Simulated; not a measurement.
# Au2Pr2, r2SCAN: a self-consistent calculation at fixed positions

Program: an electronic-structure code (development build), plane waves with its own PAW datasets. The cell matches entry 1510275 of the Crystallography Open Database, at 1.025 times its volume per atom.

## Input

Lengths are in Å, energies in eV and positions fractional. Keys for the starting density, mixing and convergence are left out.

```yaml
crystal:
  lattice:
    - [3.71046769, 0.0, 3.71046769]
    - [0.0, 3.71046769, 0.0]
    - [3.71046769, 0.0, -3.71046769]
  atoms:
    - { symbol: Au, position: [0.0, 0.0, 0.0], spin: 0.0 }
    - { symbol: Au, position: [0.5, 0.0, 0.5], spin: 0.0 }
    - { symbol: Pr, position: [0.0, 0.5, 0.5], spin: 2.0 }
    - { symbol: Pr, position: [0.5, 0.5, 0.0], spin: -2.0 }
kpoints:
  mp_grid: { grid: [4, 5, 4], shift: [0.0, 0.0, 0.0] }
magnetization:
  spin_polarized: true
scf:
  occupations: { method: fermi_dirac }
hamiltonian:
  pseudopotentials: { kind: paw }
  xc: r2scan
basis:
  ecutwfc: 500
```

## Result

- Free energy: -40227.9382 eV per cell, -10056.9845 eV per atom (its zero depends on the PAW datasets)
- Energy extrapolated to zero smearing: -40227.7887 eV per cell
- Valence electrons: 64
- k-points at the start of the run: 42 (the crystal's symmetry wasn't imposed)
- Spin: collinear
- Total spin moment of the cell: about 0.0 μB

Electrons near each atom are the smooth valence density's integral over a sphere (radii in Å: Au 1.40, Pr 1.40). The spheres may overlap, only waves up to 11 Å⁻¹ are summed, and the values aren't ionic charges. The spin moments are the program's own, from other spheres that don't overlap.

| Atom | Electrons | Spin moment, μB |
|---|---|---|
| Au 1 | 17.92 | 0.00 |
| Au 2 | 17.92 | 0.00 |
| Pr 3 | 10.46 | 2.40 |
| Pr 4 | 10.46 | -2.40 |

Long-wave Fourier components of the smooth valence density, as its integral over the cell times exp(-iG·r), in electrons:

| h k l | d, Å | Re | Im |
|---|---|---|---|
| 0 1 0 | 3.711 | 13.1 | 0.00 |
| 1 0 -1 | 3.711 | 13.1 | 0.00 |
| 1 0 1 | 3.711 | 13.1 | 0.00 |
| 0 0 2 | 2.624 | 29.8 | 0.00 |
| 1 1 -1 | 2.624 | 29.7 | 0.00 |
| 1 -1 -1 | 2.624 | 29.7 | 0.00 |
| 1 1 1 | 2.624 | 29.7 | 0.00 |
| 1 -1 1 | 2.624 | 29.7 | 0.00 |
| 2 0 0 | 2.624 | 29.7 | 0.00 |
| 0 1 2 | 2.142 | 9.29 | 0.00 |
| 0 1 -2 | 2.142 | 9.29 | 0.00 |
| 2 1 0 | 2.142 | 9.32 | 0.00 |
| 2 -1 0 | 2.142 | 9.32 | 0.00 |
| 0 2 0 | 1.855 | 16.1 | 0.00 |

A later search on this cell and these settings reached a state 2.8 meV per atom lower, so the state above isn't the ground state. An open f shell has many self-consistent states, and a run often ends in a higher one.
